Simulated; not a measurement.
# Bi2O6Al2F, r2SCAN: a self-consistent calculation at fixed positions

Program: an electronic-structure code (development build), plane waves with its own PAW datasets. The cell is a crystal's, with a point defect. It was generated, and needn't be a real material.

## Input

Lengths are in Å, energies in eV and positions fractional. Keys for the starting density, mixing and convergence are left out.

```yaml
crystal:
  lattice:
    - [2.739322, 4.726531, 0.012881]
    - [-2.724162, 4.717778, 0.008042]
    - [-0.001035, -3.13807, 4.526888]
  atoms:
    - { symbol: Bi, position: [0.003907, 0.99927, 0.999063] }
    - { symbol: Bi, position: [0.493648, 0.501331, 0.494808] }
    - { symbol: O, position: [0.493608, 0.435751, 0.87306] }
    - { symbol: O, position: [0.946674, 0.492942, 0.874948] }
    - { symbol: O, position: [0.439832, 0.949314, 0.878801] }
    - { symbol: O, position: [0.437914, 0.939849, 0.37126] }
    - { symbol: O, position: [0.936851, 0.992611, 0.369057] }
    - { symbol: O, position: [0.982357, 0.452655, 0.37249] }
    - { symbol: Al, position: [0.221529, 0.217863, 0.659962] }
    - { symbol: Al, position: [0.720976, 0.719771, 0.165487] }
    - { symbol: F, position: [0.07045, 0.786419, 0.568869] }
kpoints:
  mp_grid: { grid: [4, 4, 4], shift: [0.5, 0.5, 0.5] }
magnetization:
  spin_polarized: true
scf:
  occupations: { method: fermi_dirac }
hamiltonian:
  pseudopotentials: { kind: paw }
  xc: r2scan
total_charge: -1
basis:
  ecutwfc: 500
```

## Result

- Free energy: -30110.3288 eV per cell, -2737.3026 eV per atom (its zero depends on the PAW datasets)
- Energy extrapolated to zero smearing: -30110.3199 eV per cell
- Valence electrons: 80
- k-points at the start of the run: 32
- Spin: collinear, with every site's spin moment under 0.01 μB

Electrons near each atom are the smooth valence density's integral over a sphere (radii in Å: Bi 1.40, O 0.95, Al 1.40, F 0.96). The spheres may overlap, only waves up to 11 Å⁻¹ are summed, and the values aren't ionic charges.

| Atom | Electrons |
|---|---|
| Bi 1 | 12.86 |
| Bi 2 | 12.75 |
| O 3 | 5.81 |
| O 4 | 5.80 |
| O 5 | 5.83 |
| O 6 | 5.82 |
| O 7 | 5.91 |
| O 8 | 5.88 |
| Al 9 | 3.42 |
| Al 10 | 3.57 |
| F 11 | 7.07 |

Long-wave Fourier components of the smooth valence density, as its integral over the cell times exp(-iG·r), in electrons:

| h k l | d, Å | Re | Im |
|---|---|---|---|
| 0 0 1 | 4.534 | -5.30 | 1.98 |
| 1 0 0 | 4.478 | 5.83 | -3.12 |
| 0 1 0 | 4.462 | 1.53 | 6.17 |
| 1 1 -1 | 4.455 | -1.30 | -5.99 |
| 1 1 0 | 3.887 | 13.7 | -2.24 |
| 1 0 -1 | 3.880 | 3.76 | 7.05 |
| 0 1 -1 | 3.878 | 11.4 | 0.79 |
| 1 0 1 | 2.767 | 6.18 | -1.79 |
| 0 1 1 | 2.760 | 6.60 | -10.2 |
| 1 1 -2 | 2.754 | 7.95 | 10.6 |
| 1 -1 0 | 2.732 | 4.65 | -5.70 |
| 2 1 -1 | 2.731 | 2.94 | -3.92 |
| 1 2 -1 | 2.724 | 10.6 | -2.06 |
| 1 1 1 | 2.362 | -4.75 | -2.47 |

This state isn't known to be the ground state.
